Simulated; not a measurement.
# W2Pt4H6, a composed functional: a self-consistent calculation at fixed positions

Program: an electronic-structure code (development build), plane waves with its own PAW datasets. The cell is a known structure type with other elements put in, at an estimated volume. It was generated, and needn't be a real material.

## Input

Lengths are in Å, energies in eV and positions fractional. Keys for the starting density, mixing and convergence are left out.

```yaml
crystal:
  lattice:
    - [4.19593976, 4.69960202, 0.0]
    - [4.19593976, -4.69960202, 0.0]
    - [1.24301202, 0.0, -3.3953987]
  atoms:
    - { symbol: W, position: [0.3479, 0.6521, 0.5] }
    - { symbol: W, position: [0.6521, 0.3479, 0.5] }
    - { symbol: Pt, position: [0.286, 0.286, 0.6041] }
    - { symbol: Pt, position: [0.714, 0.714, 0.3959] }
    - { symbol: Pt, position: [0.20668, 0.79332, 0.0] }
    - { symbol: Pt, position: [0.79332, 0.20668, 0.0] }
    - { symbol: H, position: [0.2653, 0.2653, 0.3263] }
    - { symbol: H, position: [0.7347, 0.7347, 0.6737] }
    - { symbol: H, position: [0.2439, 0.97862, 0.8611] }
    - { symbol: H, position: [0.02138, 0.7561, 0.1389] }
    - { symbol: H, position: [0.7561, 0.02138, 0.1389] }
    - { symbol: H, position: [0.97862, 0.2439, 0.8611] }
kpoints:
  mp_grid: { grid: [3, 3, 5], shift: [0.5, 0.5, 0.0] }
magnetization:
  spin_polarized: false
scf:
  occupations: { method: fermi_dirac, width: 0.1139 }
  lower_state_search: "off"
hamiltonian:
  pseudopotentials: { kind: paw }
  xc: { exchange: { pbe: 0.56, b88: 0.44 }, correlation: lda }
basis:
  ecutwfc: 420
```

## Result

- Free energy: -71559.6734 eV per cell, -5963.3061 eV per atom (its zero depends on the PAW datasets)
- Energy extrapolated to zero smearing: -71559.5721 eV per cell
- Valence electrons: 106
- k-points at the start of the run: 16
- Spin: not polarised

Electrons near each atom are the smooth valence density's integral over a sphere (radii in Å: W 1.40, Pt 1.40, H 0.66). The spheres may overlap, only waves up to 11 Å⁻¹ are summed, and the values aren't ionic charges.

| Atom | Electrons |
|---|---|
| W 1 | 13.74 |
| W 2 | 13.74 |
| Pt 3 | 18.26 |
| Pt 4 | 18.26 |
| Pt 5 | 18.67 |
| Pt 6 | 18.67 |
| H 7 | 1.78 |
| H 8 | 1.78 |
| H 9 | 1.59 |
| H 10 | 1.59 |
| H 11 | 1.59 |
| H 12 | 1.59 |

Long-wave Fourier components of the smooth valence density, as its integral over the cell times exp(-iG·r), in electrons:

| h k l | d, Å | Re | Im |
|---|---|---|---|
| 0 1 0 | 6.039 | -10.5 | 0.00 |
| 1 0 0 | 6.039 | -10.5 | 0.00 |
| 1 -1 0 | 4.700 | -1.51 | 0.00 |
| 1 1 0 | 3.940 | 20.7 | 0.00 |
| 0 0 1 | 3.395 | -10.7 | 0.00 |
| 0 1 1 | 3.362 | 35.0 | 0.00 |
| 1 0 1 | 3.362 | 35.0 | 0.00 |
| 1 1 1 | 3.166 | 20.6 | 0.00 |
| 0 2 0 | 3.019 | -44.6 | 0.00 |
| 2 0 0 | 3.019 | -44.6 | 0.00 |
| 1 -2 0 | 2.911 | -8.22 | 0.00 |
| 2 -1 0 | 2.911 | -8.22 | 0.00 |
| 1 -1 1 | 2.752 | -29.4 | 0.00 |
| 1 -1 -1 | 2.752 | -29.4 | 0.00 |

This state isn't known to be the ground state.
